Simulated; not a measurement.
# FAuGd, PBE: a self-consistent calculation at fixed positions

Program: an electronic-structure code (development build), plane waves with its own PAW datasets. The cell is a known structure type with other elements put in, then strained and with its atoms displaced. It was generated, and needn't be a real material.

## Input

Lengths are in Å, energies in eV and positions fractional. Keys for the starting density, mixing and convergence are left out.

```yaml
crystal:
  lattice:
    - [0.03892, 3.056799, 3.100752]
    - [3.157314, -0.009165, 3.148837]
    - [3.138001, 3.08557, 0.010148]
  atoms:
    - { symbol: F, position: [0.009989, 0.986789, 0.000524] }
    - { symbol: Au, position: [0.256092, 0.232102, 0.239099] }
    - { symbol: Gd, position: [0.503155, 0.515922, 0.465567] }
kpoints:
  mp_grid: { grid: [5, 5, 5], shift: [0.5, 0.5, 0.0] }
magnetization:
  spin_polarized: false
scf:
  occupations: { method: fermi_dirac }
  lower_state_search: "off"
hamiltonian:
  pseudopotentials: { kind: paw }
  xc: pbe
basis:
  ecutwfc: 420
```

## Result

- Free energy: -23283.1544 eV per cell, -7761.0515 eV per atom (its zero depends on the PAW datasets)
- Energy extrapolated to zero smearing: -23282.7163 eV per cell
- Valence electrons: 44
- k-points at the start of the run: 63
- Spin: not polarised

Electrons near each atom are the smooth valence density's integral over a sphere (radii in Å: F 0.96, Au 1.40, Gd 1.40). The spheres may overlap, only waves up to 11 Å⁻¹ are summed, and the values aren't ionic charges.

| Atom | Electrons |
|---|---|
| F 1 | 6.62 |
| Au 2 | 18.11 |
| Gd 3 | 16.06 |

Long-wave Fourier components of the smooth valence density, as its integral over the cell times exp(-iG·r), in electrons:

| h k l | d, Å | Re | Im |
|---|---|---|---|
| 0 1 0 | 3.618 | -4.62 | -11.8 |
| 1 1 1 | 3.603 | -8.04 | 12.4 |
| 0 0 1 | 3.588 | -4.95 | -16.1 |
| 1 0 0 | 3.544 | -6.58 | -13.6 |
| 0 1 1 | 3.128 | 4.52 | -0.45 |
| 1 1 0 | 3.119 | 4.37 | -2.10 |
| 1 0 1 | 3.075 | 4.19 | 1.38 |
| 1 2 1 | 2.229 | 20.3 | 2.52 |
| 0 1 -1 | 2.204 | 19.9 | -1.65 |
| 1 1 2 | 2.200 | 19.7 | 4.14 |
| 1 0 -1 | 2.188 | 19.8 | -2.90 |
| 1 -1 0 | 2.186 | 19.9 | -1.24 |
| 2 1 1 | 2.177 | 19.9 | 1.23 |
| 1 2 0 | 1.894 | -3.42 | 7.97 |

This state isn't known to be the ground state.
